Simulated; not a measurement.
# B4Ta4Co4, PBE: a self-consistent calculation at fixed positions

Program: an electronic-structure code (development build), plane waves with its own PAW datasets. The cell is a known structure type with other elements put in, then strained and with its atoms displaced. It was generated, and needn't be a real material.

## Input

Lengths are in Å, energies in eV and positions fractional. Keys for the starting density, mixing and convergence are left out.

```yaml
crystal:
  lattice:
    - [5.718885, 0.002614, 0.018864]
    - [0.001474, 3.215517, -0.001387]
    - [0.021749, -0.002837, 6.61531]
  atoms:
    - { symbol: B, position: [0.764729, 0.216538, 0.590957] }
    - { symbol: B, position: [0.730369, 0.751231, 0.086722] }
    - { symbol: B, position: [0.269405, 0.263608, 0.90419] }
    - { symbol: B, position: [0.223034, 0.747709, 0.419899] }
    - { symbol: Ta, position: [0.005389, 0.264796, 0.185318] }
    - { symbol: Ta, position: [0.502485, 0.779548, 0.673818] }
    - { symbol: Ta, position: [0.509296, 0.25371, 0.329379] }
    - { symbol: Ta, position: [0.980728, 0.780174, 0.825511] }
    - { symbol: Co, position: [0.156392, 0.239967, 0.563706] }
    - { symbol: Co, position: [0.357339, 0.715816, 0.068722] }
    - { symbol: Co, position: [0.656315, 0.251519, 0.905324] }
    - { symbol: Co, position: [0.858362, 0.75289, 0.4203] }
kpoints:
  mp_grid: { grid: [3, 6, 3], shift: [0.0, 0.5, 0.0] }
magnetization:
  spin_polarized: false
scf:
  occupations: { method: fermi_dirac }
  lower_state_search: "off"
hamiltonian:
  pseudopotentials: { kind: paw }
  xc: pbe
basis:
  ecutwfc: 420
```

## Result

- Free energy: -60861.6374 eV per cell, -5071.8031 eV per atom (its zero depends on the PAW datasets)
- Energy extrapolated to zero smearing: -60861.5167 eV per cell
- Valence electrons: 132
- k-points at the start of the run: 27
- Spin: not polarised

Electrons near each atom are the smooth valence density's integral over a sphere (radii in Å: B 1.15, Ta 1.40, Co 1.39). The spheres may overlap, only waves up to 11 Å⁻¹ are summed, and the values aren't ionic charges.

| Atom | Electrons |
|---|---|
| B 1 | 3.42 |
| B 2 | 3.25 |
| B 3 | 3.25 |
| B 4 | 3.44 |
| Ta 5 | 11.72 |
| Ta 6 | 11.87 |
| Ta 7 | 11.71 |
| Ta 8 | 11.73 |
| Co 9 | 17.95 |
| Co 10 | 17.74 |
| Co 11 | 17.95 |
| Co 12 | 17.97 |

Long-wave Fourier components of the smooth valence density, as its integral over the cell times exp(-iG·r), in electrons:

| h k l | d, Å | Re | Im |
|---|---|---|---|
| 0 0 1 | 6.615 | -2.06 | 0.88 |
| 1 0 0 | 5.719 | 0.04 | 1.67 |
| 1 0 1 | 4.340 | -17.1 | -1.39 |
| 1 0 -1 | 4.312 | -12.7 | 3.62 |
| 0 0 2 | 3.308 | 15.3 | 4.66 |
| 0 1 0 | 3.216 | 0.20 | -0.44 |
| 0 1 -1 | 2.893 | -7.25 | -2.40 |
| 0 1 1 | 2.891 | -0.61 | 5.92 |
| 1 0 2 | 2.871 | -28.1 | -3.44 |
| 2 0 0 | 2.859 | 4.74 | 1.28 |
| 1 0 -2 | 2.855 | 29.1 | -6.62 |
| 1 1 0 | 2.804 | 1.05 | 2.42 |
| 1 -1 0 | 2.802 | 2.74 | 1.76 |
| 2 0 1 | 2.631 | 17.9 | -0.03 |

This state isn't known to be the ground state.
